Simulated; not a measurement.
# Pt3S4Bi2, PBE: a self-consistent calculation at fixed positions

Program: an electronic-structure code (development build), plane waves with its own PAW datasets. The cell is a known structure type with other elements put in, at an estimated volume. It was generated, and needn't be a real material.

## Input

Lengths are in Å, energies in eV and positions fractional. Keys for the starting density, mixing and convergence are left out.

```yaml
crystal:
  lattice:
    - [-5.140505, 0.0, 3.024662]
    - [5.140505, 0.0, 3.024662]
    - [0.0, 6.437465, 3.024662]
  atoms:
    - { symbol: Pt, position: [0.0, 0.0, 0.0] }
    - { symbol: S, position: [0.719, 0.049, 0.232] }
    - { symbol: S, position: [0.281, 0.951, 0.768] }
    - { symbol: S, position: [0.951, 0.281, 0.768] }
    - { symbol: S, position: [0.049, 0.719, 0.232] }
    - { symbol: Pt, position: [0.0, 0.5, 0.0] }
    - { symbol: Pt, position: [0.5, 0.0, 0.0] }
    - { symbol: Bi, position: [0.658, 0.658, 0.684] }
    - { symbol: Bi, position: [0.342, 0.342, 0.316] }
kpoints:
  mp_grid: { grid: [4, 4, 3], shift: [0.0, 0.0, 0.5] }
magnetization:
  spin_polarized: false
scf:
  occupations: { method: fermi_dirac, width: 0.0399 }
  lower_state_search: "off"
hamiltonian:
  pseudopotentials: { kind: paw }
  xc: pbe
basis:
  ecutwfc: 420
```

## Result

- Free energy: -65969.4791 eV per cell, -7329.9421 eV per atom (its zero depends on the PAW datasets)
- Energy extrapolated to zero smearing: -65969.4678 eV per cell
- Valence electrons: 108
- k-points at the start of the run: 17
- Spin: not polarised

Electrons near each atom are the smooth valence density's integral over a sphere (radii in Å: Pt 1.40, S 1.32, Bi 1.40). The spheres may overlap, only waves up to 11 Å⁻¹ are summed, and the values aren't ionic charges.

| Atom | Electrons |
|---|---|
| Pt 1 | 17.49 |
| S 2 | 5.67 |
| S 3 | 5.67 |
| S 4 | 5.67 |
| S 5 | 5.67 |
| Pt 6 | 17.36 |
| Pt 7 | 17.36 |
| Bi 8 | 12.55 |
| Bi 9 | 12.55 |

Long-wave Fourier components of the smooth valence density, as its integral over the cell times exp(-iG·r), in electrons:

| h k l | d, Å | Re | Im |
|---|---|---|---|
| 0 0 1 | 6.438 | 39.8 | 0.00 |
| 1 -1 0 | 5.141 | -0.41 | 0.00 |
| 0 1 0 | 4.832 | 8.86 | 0.00 |
| 0 1 1 | 4.832 | 8.85 | 0.00 |
| 1 0 0 | 4.832 | 8.86 | 0.00 |
| 1 0 1 | 4.832 | 8.85 | 0.00 |
| 1 -1 1 | 4.017 | -22.2 | 0.00 |
| 1 -1 -1 | 4.017 | -22.2 | 0.00 |
| 1 0 2 | 3.313 | 25.1 | 0.00 |
| 1 0 -1 | 3.313 | 25.1 | 0.00 |
| 0 1 2 | 3.313 | 25.1 | 0.00 |
| 0 1 -1 | 3.313 | 25.1 | 0.00 |
| 0 0 2 | 3.219 | 12.1 | 0.00 |
| 1 1 1 | 3.025 | 15.1 | 0.00 |

This state isn't known to be the ground state.
